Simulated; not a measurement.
# Te, PBE: a self-consistent calculation at fixed positions

Program: an electronic-structure code (development build), plane waves with its own PAW datasets. The system is an isolated atom, molecule or cluster in a periodic box.

## Input

Lengths are in Å, energies in eV and positions fractional. Keys for the starting density, mixing and convergence are left out.

```yaml
crystal:
  lattice:
    - [9.200799, 0.0, 0.0]
    - [0.0, 9.942008, 0.0]
    - [0.0, 0.0, 11.861549]
  atoms:
    - { symbol: Te, position: [0.38794, 0.438639, 0.505958] }
kpoints:
  mp_grid: { grid: [1, 1, 1], shift: [0.0, 0.0, 0.0] }
magnetization:
  spin_polarized: false
scf:
  occupations: { method: fermi_dirac }
  lower_state_search: "off"
hamiltonian:
  pseudopotentials: { kind: paw }
  xc: pbe
basis:
  ecutwfc: 420
```

## Result

- Free energy: -6977.2056 eV per cell, -6977.2056 eV per atom (its zero depends on the PAW datasets)
- Energy extrapolated to zero smearing: -6977.0147 eV per cell
- Valence electrons: 16
- k-points at the start of the run: 1
- Spin: not polarised

Electrons near each atom are the smooth valence density's integral over a sphere (radii in Å: Te 1.40). The spheres may overlap, only waves up to 11 Å⁻¹ are summed, and the values aren't ionic charges.

| Atom | Electrons |
|---|---|
| Te 1 | 13.81 |

Long-wave Fourier components of the smooth valence density, as its integral over the cell times exp(-iG·r), in electrons:

| h k l | d, Å | Re | Im |
|---|---|---|---|
| 0 0 1 | 11.861 | -15.3 | 0.57 |
| 0 1 0 | 9.942 | -13.9 | -5.66 |
| 1 0 0 | 9.201 | -11.4 | -9.65 |
| 0 1 1 | 7.620 | 13.6 | 4.93 |
| 0 1 -1 | 7.620 | 13.2 | 5.93 |
| 1 0 1 | 7.270 | 11.2 | 8.84 |
| 1 0 -1 | 7.270 | 10.5 | 9.66 |
| 1 1 0 | 6.753 | 6.51 | 12.5 |
| 1 -1 0 | 6.753 | 13.4 | 4.41 |
| 0 0 2 | 5.931 | 13.5 | -1.02 |
| 1 1 1 | 5.868 | -6.71 | -11.8 |
| 1 1 -1 | 5.868 | -5.81 | -12.2 |
| 1 -1 1 | 5.868 | -13.0 | -3.75 |
| 1 -1 -1 | 5.868 | -12.7 | -4.72 |

This state isn't known to be the ground state.
